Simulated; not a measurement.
# CH2, r2SCAN: a self-consistent calculation at fixed positions

Program: an electronic-structure code (development build), plane waves with its own PAW datasets. The system is an isolated atom, molecule or cluster in a periodic box.

## Input

Lengths are in Å, energies in eV and positions fractional. Keys for the starting density, mixing and convergence are left out.

```yaml
crystal:
  lattice:
    - [8.936433, 0.0, 0.0]
    - [0.0, 8.932968, 0.0]
    - [0.0, 0.0, 8.807399]
  atoms:
    - { symbol: C, position: [0.458876606, 0.482598785, 0.443311097], spin: 2.0 }
    - { symbol: H, position: [0.452869333, 0.434188121, 0.556688903] }
    - { symbol: H, position: [0.547130667, 0.565811879, 0.443709488] }
kpoints:
  mp_grid: { grid: [1, 1, 1], shift: [0.0, 0.0, 0.0] }
magnetization:
  spin_polarized: true
scf:
  occupations: { method: fermi_dirac }
hamiltonian:
  pseudopotentials: { kind: paw }
  xc: r2scan
basis:
  ecutwfc: 500
```

## Result

- Free energy: -279.5268 eV per cell, -93.1756 eV per atom (its zero depends on the PAW datasets)
- Energy extrapolated to zero smearing: -279.5268 eV per cell
- Valence electrons: 6
- k-points at the start of the run: 1
- Spin: collinear
- Total spin moment of the cell: about 2.0 μB

Electrons near each atom are the smooth valence density's integral over a sphere (radii in Å: C 1.06, H 0.66). The spheres may overlap, only waves up to 11 Å⁻¹ are summed, and the values aren't ionic charges. The spin moments are the program's own, from other spheres that don't overlap.

| Atom | Electrons | Spin moment, μB |
|---|---|---|
| C 1 | 3.77 | 0.36 |
| H 2 | 0.86 | 0.01 |
| H 3 | 0.87 | 0.01 |

Long-wave Fourier components of the smooth valence density, as its integral over the cell times exp(-iG·r), in electrons:

| h k l | d, Å | Re | Im |
|---|---|---|---|
| 1 0 0 | 8.936 | -5.42 | -1.00 |
| 0 1 0 | 8.933 | -5.45 | -0.42 |
| 0 0 1 | 8.807 | -5.28 | -1.36 |
| 1 1 0 | 6.318 | 4.67 | 1.30 |
| 1 -1 0 | 6.318 | 5.20 | 0.54 |
| 1 0 1 | 6.273 | 4.64 | 2.10 |
| 1 0 -1 | 6.273 | 4.91 | -0.35 |
| 0 1 1 | 6.272 | 4.89 | 1.63 |
| 0 1 -1 | 6.272 | 4.72 | -0.88 |
| 1 1 1 | 5.134 | -4.06 | -2.25 |
| 1 1 -1 | 5.134 | -4.17 | -0.04 |
| 1 -1 1 | 5.134 | -4.38 | -1.63 |
| 1 -1 -1 | 5.134 | -4.81 | 0.69 |
| 2 0 0 | 4.468 | 4.02 | 1.55 |

This state isn't known to be the ground state.
